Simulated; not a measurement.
# S8Na4As4, a composed functional: a self-consistent calculation at fixed positions

Program: an electronic-structure code (development build), plane waves with its own PAW datasets. The cell is a known structure type with other elements put in, at an estimated volume, with no exact symmetry. It was generated, and needn't be a real material.

## Input

Lengths are in Å, energies in eV and positions fractional. Keys for the starting density, mixing and convergence are left out.

```yaml
crystal:
  lattice:
    - [4.32749558, -0.16787616, 4.31224393]
    - [-0.02878364, 11.13386649, -0.42909289]
    - [-3.68401392, -0.14780576, 4.10834061]
  atoms:
    - { symbol: S, position: [0.591153, 0.131692, 0.240833] }
    - { symbol: S, position: [0.404491, 0.621016, 0.269014] }
    - { symbol: S, position: [0.408955, 0.876018, 0.772364] }
    - { symbol: S, position: [0.601456, 0.382762, 0.728611] }
    - { symbol: Na, position: [0.514061, 0.120917, 0.732121] }
    - { symbol: Na, position: [0.493086, 0.622509, 0.776545] }
    - { symbol: Na, position: [0.48841, 0.870857, 0.277678] }
    - { symbol: Na, position: [0.504756, 0.37781, 0.225651] }
    - { symbol: S, position: [0.027475, 0.157394, 0.618383] }
    - { symbol: S, position: [0.985862, 0.662104, 0.867537] }
    - { symbol: S, position: [0.976078, 0.84089, 0.349483] }
    - { symbol: S, position: [0.019064, 0.340814, 0.14082] }
    - { symbol: As, position: [0.960114, 0.144991, 0.219946] }
    - { symbol: As, position: [0.046432, 0.637655, 0.281867] }
    - { symbol: As, position: [0.03943, 0.859106, 0.784427] }
    - { symbol: As, position: [0.972071, 0.362797, 0.727235] }
kpoints:
  mp_grid: { grid: [3, 2, 3], shift: [0.0, 0.5, 0.5] }
magnetization:
  spin_polarized: false
scf:
  occupations: { method: gaussian, width: 0.0175 }
  lower_state_search: "off"
hamiltonian:
  pseudopotentials: { kind: paw }
  xc: { exchange: slater, correlation: lda }
basis:
  ecutwfc: 420
```

## Result

- Free energy: -31926.2942 eV per cell, -1995.3934 eV per atom (its zero depends on the PAW datasets)
- Energy extrapolated to zero smearing: -31926.2942 eV per cell
- Valence electrons: 144
- k-points at the start of the run: 9
- Spin: not polarised

Electrons near each atom are the smooth valence density's integral over a sphere (radii in Å: S 1.32, Na 1.40, As 1.40). The spheres may overlap, only waves up to 11 Å⁻¹ are summed, and the values aren't ionic charges.

| Atom | Electrons |
|---|---|
| S 1 | 5.31 |
| S 2 | 5.34 |
| S 3 | 5.31 |
| S 4 | 5.27 |
| Na 5 | 8.29 |
| Na 6 | 8.29 |
| Na 7 | 8.29 |
| Na 8 | 8.29 |
| S 9 | 5.30 |
| S 10 | 5.32 |
| S 11 | 5.24 |
| S 12 | 5.34 |
| As 13 | 14.17 |
| As 14 | 14.05 |
| As 15 | 14.02 |
| As 16 | 13.96 |

Long-wave Fourier components of the smooth valence density, as the integral over the cell of the density times exp(-iG·r), in electrons:

| h k l | d, Å | Re | Im |
|---|---|---|---|
| 0 1 0 | 11.110 | -1.25 | 0.12 |
| 1 0 0 | 6.094 | 21.8 | -1.53 |
| 0 2 0 | 5.555 | -16.8 | 0.19 |
| 0 0 1 | 5.505 | 0.74 | -0.75 |
| 1 -1 0 | 5.468 | -16.6 | 1.46 |
| 1 1 0 | 5.226 | 15.7 | 0.24 |
| 0 1 -1 | 5.036 | -1.40 | 0.06 |
| 0 1 1 | 4.836 | -2.87 | 0.71 |
| 1 -2 0 | 4.220 | -16.1 | -0.45 |
| 1 0 1 | 4.192 | 0.31 | -0.05 |
| 1 -1 1 | 4.024 | 14.9 | -0.51 |
| 0 2 -1 | 4.014 | 20.1 | -1.02 |
| 1 2 0 | 4.000 | -15.1 | 0.63 |
| 1 0 -1 | 3.986 | 0.88 | 0.36 |

This state isn't known to be the ground state.
